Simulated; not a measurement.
# Ge6K2H6, r2SCAN: a self-consistent calculation at fixed positions

Program: an electronic-structure code (development build), plane waves with its own PAW datasets. The cell is a known structure type with other elements put in, at an estimated volume. It was generated, and needn't be a real material.

## Input

Lengths are in Å, energies in eV and positions fractional. Keys for the starting density, mixing and convergence are left out.

```yaml
crystal:
  lattice:
    - [0.0, 4.933618, 4.933618]
    - [4.933618, 0.0, 4.933618]
    - [4.933618, 4.933618, 0.0]
  atoms:
    - { symbol: Ge, position: [0.8622, 0.1378, 0.1378] }
    - { symbol: Ge, position: [0.1378, 0.8622, 0.1378] }
    - { symbol: Ge, position: [0.1378, 0.8622, 0.8622] }
    - { symbol: Ge, position: [0.8622, 0.1378, 0.8622] }
    - { symbol: Ge, position: [0.1378, 0.1378, 0.8622] }
    - { symbol: Ge, position: [0.8622, 0.8622, 0.1378] }
    - { symbol: K, position: [0.25, 0.25, 0.25] }
    - { symbol: K, position: [0.75, 0.75, 0.75] }
    - { symbol: H, position: [0.7428, 0.2572, 0.2572] }
    - { symbol: H, position: [0.2572, 0.7428, 0.2572] }
    - { symbol: H, position: [0.2572, 0.7428, 0.7428] }
    - { symbol: H, position: [0.7428, 0.2572, 0.7428] }
    - { symbol: H, position: [0.2572, 0.2572, 0.7428] }
    - { symbol: H, position: [0.7428, 0.7428, 0.2572] }
kpoints:
  mp_grid: { grid: [3, 3, 3], shift: [0.0, 0.0, 0.0] }
magnetization:
  spin_polarized: false
scf:
  occupations: { method: fermi_dirac, width: 0.1082 }
  lower_state_search: "off"
hamiltonian:
  pseudopotentials: { kind: paw }
  xc: r2scan
basis:
  ecutwfc: 500
```

## Result

- Free energy: -28943.7670 eV per cell, -2067.4119 eV per atom (its zero depends on the PAW datasets)
- Energy extrapolated to zero smearing: -28943.6584 eV per cell
- Valence electrons: 108
- k-points at the start of the run: 4
- Spin: not polarised

Electrons near each atom are the smooth valence density's integral over a sphere (radii in Å: Ge 1.40, K 1.40, H 0.66). The spheres may overlap, only waves up to 11 Å⁻¹ are summed, and the values aren't ionic charges.

| Atom | Electrons |
|---|---|
| Ge 1 | 16.04 |
| Ge 2 | 16.04 |
| Ge 3 | 16.04 |
| Ge 4 | 16.04 |
| Ge 5 | 16.04 |
| Ge 6 | 16.04 |
| K 7 | 7.89 |
| K 8 | 7.89 |
| H 9 | 0.98 |
| H 10 | 0.98 |
| H 11 | 0.98 |
| H 12 | 0.98 |
| H 13 | 0.98 |
| H 14 | 0.98 |

Long-wave Fourier components of the smooth valence density, as its integral over the cell times exp(-iG·r), in electrons:

| h k l | d, Å | Re | Im |
|---|---|---|---|
| 0 0 1 | 5.697 | 48.0 | 0.00 |
| 0 1 0 | 5.697 | 48.0 | 0.00 |
| 1 0 0 | 5.697 | 48.0 | 0.00 |
| 1 1 1 | 5.697 | 48.0 | 0.00 |
| 0 1 1 | 4.934 | 31.8 | 0.00 |
| 1 0 1 | 4.934 | 31.8 | 0.00 |
| 1 1 0 | 4.934 | 31.8 | 0.00 |
| 0 1 -1 | 3.489 | 24.0 | 0.00 |
| 1 0 -1 | 3.489 | 24.0 | 0.00 |
| 1 1 2 | 3.489 | 24.0 | 0.00 |
| 1 2 1 | 3.489 | 24.0 | 0.00 |
| 1 -1 0 | 3.489 | 24.0 | 0.00 |
| 2 1 1 | 3.489 | 24.0 | 0.00 |
| 0 1 2 | 2.975 | 8.64 | 0.00 |

This state isn't known to be the ground state.
